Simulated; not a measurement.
# TiO2Cd2, PBE with spin-orbit coupling: a self-consistent calculation at fixed positions

Program: an electronic-structure code (development build), plane waves with its own PAW datasets. The cell is a known structure type with other elements put in, at an estimated volume. It was generated, and needn't be a real material.

## Input

Lengths are in Å, energies in eV and positions fractional. Keys for the starting density, mixing and convergence are left out.

```yaml
crystal:
  lattice:
    - [0.0, 3.05205945, 0.0]
    - [2.64318452, -1.52603022, 0.0]
    - [-0.8810546, 1.52603022, -8.40842579]
  atoms:
    - { symbol: Ti, position: [0.0, 0.0, 0.0], spin: 1, spin_axis: [0.84724, -0.29614, 0.44101] }
    - { symbol: O, position: [0.3894, 0.6521, 0.8733] }
    - { symbol: O, position: [0.6106, 0.3479, 0.1267] }
    - { symbol: Cd, position: [0.7911, 0.22333, 0.64113] }
    - { symbol: Cd, position: [0.2089, 0.77667, 0.35887] }
kpoints:
  mp_grid: { grid: [7, 7, 2], shift: [0.5, 0.5, 0.5] }
magnetization:
  noncollinear: true
  spin_orbit: true
scf:
  occupations: { method: gaussian, width: 0.0518 }
hamiltonian:
  pseudopotentials: { kind: paw_fr }
  xc: pbe
basis:
  ecutwfc: 420
```

## Result

- Free energy: -20151.3178 eV per cell, -4030.2636 eV per atom (its zero depends on the PAW datasets)
- Energy extrapolated to zero smearing: -20151.3165 eV per cell
- Valence electrons: 64
- k-points at the start of the run: 49
- Spin: spinor wavefunctions
- Total spin moment of the cell: about (0.5, -0.2, 0.3) μB

Electrons near each atom are the smooth valence density's integral over a sphere (radii in Å: Ti 1.40, O 0.95, Cd 1.40). The spheres may overlap, only waves up to 11 Å⁻¹ are summed, and the values aren't ionic charges. The spin moments are the program's own, under a smooth weight round each atom that overlaps its neighbours', so an atom can show some of a neighbour's spin and they needn't add up to the total.

| Atom | Electrons | Spin moment (x, y, z), μB |
|---|---|---|
| Ti 1 | 11.51 | 0.40, -0.14, 0.23 |
| O 2 | 5.70 | 0.06, -0.02, 0.03 |
| O 3 | 5.70 | 0.06, -0.02, 0.03 |
| Cd 4 | 18.77 | 0.00, 0.00, 0.00 |
| Cd 5 | 18.77 | 0.00, 0.00, 0.00 |

Long-wave Fourier components of the smooth valence density, as its integral over the cell times exp(-iG·r), in electrons:

| h k l | d, Å | Re | Im |
|---|---|---|---|
| 0 0 1 | 8.408 | -4.69 | 0.00 |
| 0 0 2 | 4.204 | 2.35 | 0.00 |
| 0 0 3 | 2.803 | 23.4 | 0.00 |
| 0 1 0 | 2.629 | 5.87 | 0.00 |
| 1 -1 1 | 2.629 | 6.46 | 0.00 |
| 1 0 0 | 2.629 | 6.45 | 0.00 |
| 0 1 -1 | 2.587 | -13.0 | 0.00 |
| 1 -1 0 | 2.587 | -16.2 | 0.00 |
| 1 0 1 | 2.587 | -16.1 | 0.00 |
| 0 1 1 | 2.438 | 13.5 | 0.00 |
| 1 -1 2 | 2.438 | 11.8 | 0.00 |
| 1 0 -1 | 2.438 | 11.8 | 0.00 |
| 0 1 -2 | 2.341 | 32.3 | 0.00 |
| 1 -1 -1 | 2.341 | 30.3 | 0.00 |

This state isn't known to be the ground state.
